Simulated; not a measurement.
# TeYb, RPBE: a self-consistent calculation at fixed positions

Program: an electronic-structure code (development build), plane waves with its own PAW datasets. The cell is a slab in vacuum. It was generated, and needn't be a real material.

## Input

Lengths are in Å, energies in eV and positions fractional. Keys for the starting density, mixing and convergence are left out.

```yaml
crystal:
  lattice:
    - [4.510817, 0.0, 0.0]
    - [-0.060967, 6.361382, 0.0]
    - [0.0, 0.0, 17.17908036]
  atoms:
    - { symbol: Te, position: [0.739267, 0.22596, 0.50521216] }
    - { symbol: Yb, position: [0.773301, 0.735667, 0.49478784] }
kpoints:
  mp_grid: { grid: [4, 3, 1], shift: [0.5, 0.5, 0.0] }
magnetization:
  spin_polarized: false
scf:
  occupations: { method: fermi_dirac }
  lower_state_search: "off"
hamiltonian:
  pseudopotentials: { kind: paw }
  xc: rpbe
efield:
  axis: 3
  dipole_correction: true
basis:
  ecutwfc: 420
```

## Result

- Free energy: -20796.2214 eV per cell, -10398.1107 eV per atom (its zero depends on the PAW datasets)
- Energy extrapolated to zero smearing: -20796.1740 eV per cell
- Valence electrons: 40
- k-points at the start of the run: 6
- Spin: not polarised

Electrons near each atom are the smooth valence density's integral over a sphere (radii in Å: Te 1.40, Yb 1.40). The spheres may overlap, only waves up to 11 Å⁻¹ are summed, and the values aren't ionic charges.

| Atom | Electrons |
|---|---|
| Te 1 | 14.03 |
| Yb 2 | 21.90 |

Long-wave Fourier components of the smooth valence density, as the integral over the cell of the density times exp(-iG·r), in electrons:

| h k l | d, Å | Re | Im |
|---|---|---|---|
| 0 0 1 | 17.179 | -39.3 | -0.24 |
| 0 0 2 | 8.589 | 37.3 | 0.49 |
| 0 1 0 | 6.361 | 0.27 | 6.94 |
| 0 1 1 | 5.965 | 0.88 | -6.88 |
| 0 1 -1 | 5.965 | -1.36 | -7.14 |
| 0 0 3 | 5.726 | -34.5 | -0.74 |
| 0 1 2 | 5.112 | -1.98 | 6.94 |
| 0 1 -2 | 5.112 | 2.32 | 7.43 |
| 1 0 0 | 4.511 | 2.00 | 31.8 |
| 1 0 1 | 4.363 | -1.76 | -31.5 |
| 1 0 -1 | 4.363 | -2.22 | -31.3 |
| 0 0 4 | 4.295 | 31.3 | 1.00 |
| 0 1 3 | 4.256 | 2.96 | -7.02 |
| 0 1 -3 | 4.256 | -3.10 | -7.71 |

This state isn't known to be the ground state.
